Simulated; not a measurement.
# Ir2CB2Ce, LDA +U with spin-orbit coupling: a self-consistent calculation at fixed positions

Program: an electronic-structure code (development build), plane waves with its own PAW datasets. The cell is strained, with displaced atoms. It was generated, and needn't be a real material.

## Input

Lengths are in Å, energies in eV and positions fractional. Keys for the starting density, mixing and convergence are left out.

```yaml
crystal:
  lattice:
    - [0.005579, 3.955302, 0.042241]
    - [3.988181, 0.005579, -0.031651]
    - [2.039464, 1.923609, -5.190332]
  atoms:
    - { symbol: Ir, position: [0.7601, 0.250322, 0.504715] }
    - { symbol: Ir, position: [0.263706, 0.754433, 0.492841] }
    - { symbol: C, position: [0.969297, 0.99889, 0.020325] }
    - { symbol: B, position: [0.129195, 0.132344, 0.723865] }
    - { symbol: B, position: [0.856414, 0.863529, 0.290057] }
    - { symbol: Ce, position: [0.478024, 0.50861, 0.023153] }
kpoints:
  mp_grid: { grid: [5, 5, 4], shift: [0.0, 0.0, 0.0] }
magnetization:
  noncollinear: true
  spin_orbit: true
scf:
  occupations: { method: cold, width: 0.1211 }
hamiltonian:
  pseudopotentials: { kind: paw_fr }
  xc: lda
  hubbard:
    projectors: all-electron-ortho-atomic
    sites: [{ species: Ce, l: f, u: 3.8, j: 0.83 }]
    double_counting: amf
basis:
  ecutwfc: 420
```

## Result

- Free energy: -30336.5680 eV per cell, -5056.0947 eV per atom (its zero depends on the PAW datasets)
- Energy extrapolated to zero smearing: -30336.5626 eV per cell
- Valence electrons: 56
- k-points at the start of the run: 51
- Spin: spinor wavefunctions, with every site's spin moment under 0.01 μB

Electrons near each atom are the smooth valence density's integral over a sphere (radii in Å: Ir 1.40, C 1.06, B 1.15, Ce 1.40). The spheres may overlap, only waves up to 11 Å⁻¹ are summed, and the values aren't ionic charges.

| Atom | Electrons |
|---|---|
| Ir 1 | 16.14 |
| Ir 2 | 16.13 |
| C 3 | 4.18 |
| B 4 | 3.19 |
| B 5 | 3.59 |
| Ce 6 | 9.30 |

Eigenvalues of the Hubbard occupation matrices (spin and orbital together):

- Ce 6 4f: 0.01 0.01 0.01 0.01 0.02 0.02 0.02 0.02 0.05 0.05 0.08 0.08 0.39 0.39

Long-wave Fourier components of the smooth valence density, as its integral over the cell times exp(-iG·r), in electrons:

| h k l | d, Å | Re | Im |
|---|---|---|---|
| 0 0 1 | 5.194 | -17.4 | -1.85 |
| 0 1 1 | 3.743 | -0.54 | 0.81 |
| 1 0 0 | 3.723 | -1.26 | -0.16 |
| 0 1 0 | 3.703 | -0.62 | 0.40 |
| 1 0 1 | 3.670 | -1.76 | 0.26 |
| 1 1 1 | 2.812 | -9.77 | 1.49 |
| 1 -1 0 | 2.804 | -9.87 | 2.41 |
| 0 1 2 | 2.636 | -4.32 | 0.81 |
| 1 0 -1 | 2.634 | -2.44 | -0.54 |
| 0 0 2 | 2.597 | 20.1 | -1.08 |
| 0 1 -1 | 2.594 | -4.03 | -0.09 |
| 1 0 2 | 2.578 | -2.08 | 0.37 |
| 1 -1 -1 | 2.495 | 20.4 | 0.54 |
| 1 1 0 | 2.477 | 20.5 | -0.78 |

A later search on this cell and these settings reached a lower state, so the state above isn't the ground state. An open f shell has many self-consistent states, and a run often ends in a higher one.
